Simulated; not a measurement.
# CoF2O2H4, PBE: a self-consistent calculation at fixed positions

Program: an electronic-structure code (development build), plane waves with its own PAW datasets. The cell is a known structure type with other elements put in, at an estimated volume. It was generated, and needn't be a real material.

## Input

Lengths are in Å, energies in eV and positions fractional. Keys for the starting density, mixing and convergence are left out.

```yaml
crystal:
  lattice:
    - [3.209092, 3.783905, 0.0]
    - [3.209092, -3.783905, 0.0]
    - [0.419766, 0.0, -3.145987]
  atoms:
    - { symbol: Co, position: [0.0, 0.0, 0.0] }
    - { symbol: F, position: [0.2385, 0.2385, 0.4384] }
    - { symbol: F, position: [0.7615, 0.7615, 0.5616] }
    - { symbol: O, position: [0.2396, 0.7604, 0.0] }
    - { symbol: O, position: [0.7604, 0.2396, 0.0] }
    - { symbol: H, position: [0.399, 0.781, 0.861] }
    - { symbol: H, position: [0.219, 0.601, 0.139] }
    - { symbol: H, position: [0.601, 0.219, 0.139] }
    - { symbol: H, position: [0.781, 0.399, 0.861] }
kpoints:
  mp_grid: { grid: [4, 4, 6], shift: [0.0, 0.0, 0.5] }
magnetization:
  spin_polarized: false
scf:
  occupations: { method: fermi_dirac }
  lower_state_search: "off"
hamiltonian:
  pseudopotentials: { kind: paw }
  xc: pbe
basis:
  ecutwfc: 420
```

## Result

- Free energy: -7938.5452 eV per cell, -882.0606 eV per atom (its zero depends on the PAW datasets)
- Energy extrapolated to zero smearing: -7938.4599 eV per cell
- Valence electrons: 47
- k-points at the start of the run: 30
- Spin: not polarised

Electrons near each atom are the smooth valence density's integral over a sphere (radii in Å: Co 1.39, F 0.96, O 0.95, H 0.66). The spheres may overlap, only waves up to 11 Å⁻¹ are summed, and the values aren't ionic charges.

| Atom | Electrons |
|---|---|
| Co 1 | 17.03 |
| F 2 | 6.65 |
| F 3 | 6.65 |
| O 4 | 6.29 |
| O 5 | 6.29 |
| H 6 | 1.38 |
| H 7 | 1.38 |
| H 8 | 1.38 |
| H 9 | 1.38 |

Long-wave Fourier components of the smooth valence density, as its integral over the cell times exp(-iG·r), in electrons:

| h k l | d, Å | Re | Im |
|---|---|---|---|
| 0 1 0 | 4.870 | 15.6 | 0.00 |
| 1 0 0 | 4.870 | 15.6 | 0.00 |
| 1 -1 0 | 3.784 | 14.0 | 0.00 |
| 1 1 0 | 3.181 | 12.0 | 0.00 |
| 0 0 1 | 3.146 | 12.9 | 0.00 |
| 0 1 1 | 2.774 | 7.29 | 0.00 |
| 1 0 1 | 2.774 | 7.29 | 0.00 |
| 0 1 -1 | 2.528 | 14.9 | 0.00 |
| 1 0 -1 | 2.528 | 14.9 | 0.00 |
| 0 2 0 | 2.435 | -6.63 | 0.00 |
| 2 0 0 | 2.435 | -6.63 | 0.00 |
| 1 -1 1 | 2.419 | -6.16 | 0.00 |
| 1 -1 -1 | 2.419 | -6.16 | 0.00 |
| 1 1 1 | 2.401 | 28.2 | 0.00 |

This state isn't known to be the ground state.
